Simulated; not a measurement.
# Al4Se4, LDA: a self-consistent calculation at fixed positions

Program: an electronic-structure code (development build), plane waves with its own PAW datasets. The cell is a known structure type with other elements put in, then strained and with its atoms displaced. It was generated, and needn't be a real material.

## Input

Lengths are in Å, energies in eV and positions fractional. Keys for the starting density, mixing and convergence are left out.

```yaml
crystal:
  lattice:
    - [-3.429367, 3.534104, 3.098551]
    - [3.460941, -3.484194, 3.077543]
    - [3.307742, 3.362569, -3.041368]
  atoms:
    - { symbol: Al, position: [0.247425, 0.255785, 0.003448] }
    - { symbol: Al, position: [0.738217, 0.743069, 0.99799] }
    - { symbol: Al, position: [0.729993, 0.241925, 0.498336] }
    - { symbol: Al, position: [0.240065, 0.755266, 0.498598] }
    - { symbol: Se, position: [0.690852, 0.188724, 0.871834] }
    - { symbol: Se, position: [0.171907, 0.319796, 0.484724] }
    - { symbol: Se, position: [0.350832, 0.844879, 0.159166] }
    - { symbol: Se, position: [0.812219, 0.651643, 0.499602] }
kpoints:
  mp_grid: { grid: [4, 4, 4], shift: [0.0, 0.0, 0.5] }
magnetization:
  spin_polarized: false
scf:
  occupations: { method: fermi_dirac }
  lower_state_search: "off"
hamiltonian:
  pseudopotentials: { kind: paw }
  xc: lda
basis:
  ecutwfc: 420
```

## Result

- Free energy: -23586.6536 eV per cell, -2948.3317 eV per atom (its zero depends on the PAW datasets)
- Energy extrapolated to zero smearing: -23586.6351 eV per cell
- Valence electrons: 76
- k-points at the start of the run: 32
- Spin: not polarised

Electrons near each atom are the smooth valence density's integral over a sphere (radii in Å: Al 1.40, Se 1.40). The spheres may overlap, only waves up to 11 Å⁻¹ are summed, and the values aren't ionic charges.

| Atom | Electrons |
|---|---|
| Al 1 | 1.86 |
| Al 2 | 1.85 |
| Al 3 | 2.97 |
| Al 4 | 2.56 |
| Se 5 | 15.26 |
| Se 6 | 15.22 |
| Se 7 | 15.38 |
| Se 8 | 15.34 |

Long-wave Fourier components of the smooth valence density, as its integral over the cell times exp(-iG·r), in electrons:

| h k l | d, Å | Re | Im |
|---|---|---|---|
| 1 -1 0 | 4.917 | -11.8 | -0.07 |
| 0 0 1 | 4.744 | -10.3 | -2.99 |
| 1 0 0 | 4.638 | -1.58 | 2.28 |
| 0 1 0 | 4.586 | -0.89 | -2.56 |
| 0 1 -1 | 4.562 | 3.62 | 0.70 |
| 1 0 -1 | 4.536 | 0.20 | -0.38 |
| 1 -1 1 | 3.446 | -23.5 | 1.86 |
| 1 -1 -1 | 3.383 | -25.6 | 0.35 |
| 1 1 -1 | 3.088 | 42.0 | -1.27 |
| 2 -1 0 | 2.793 | 30.8 | -1.42 |
| 1 -2 1 | 2.771 | 29.2 | -1.78 |
| 1 -2 0 | 2.759 | -30.0 | 1.91 |
| 2 -1 -1 | 2.754 | -28.1 | 1.32 |
| 1 0 1 | 2.740 | -29.3 | 3.62 |

This state isn't known to be the ground state.
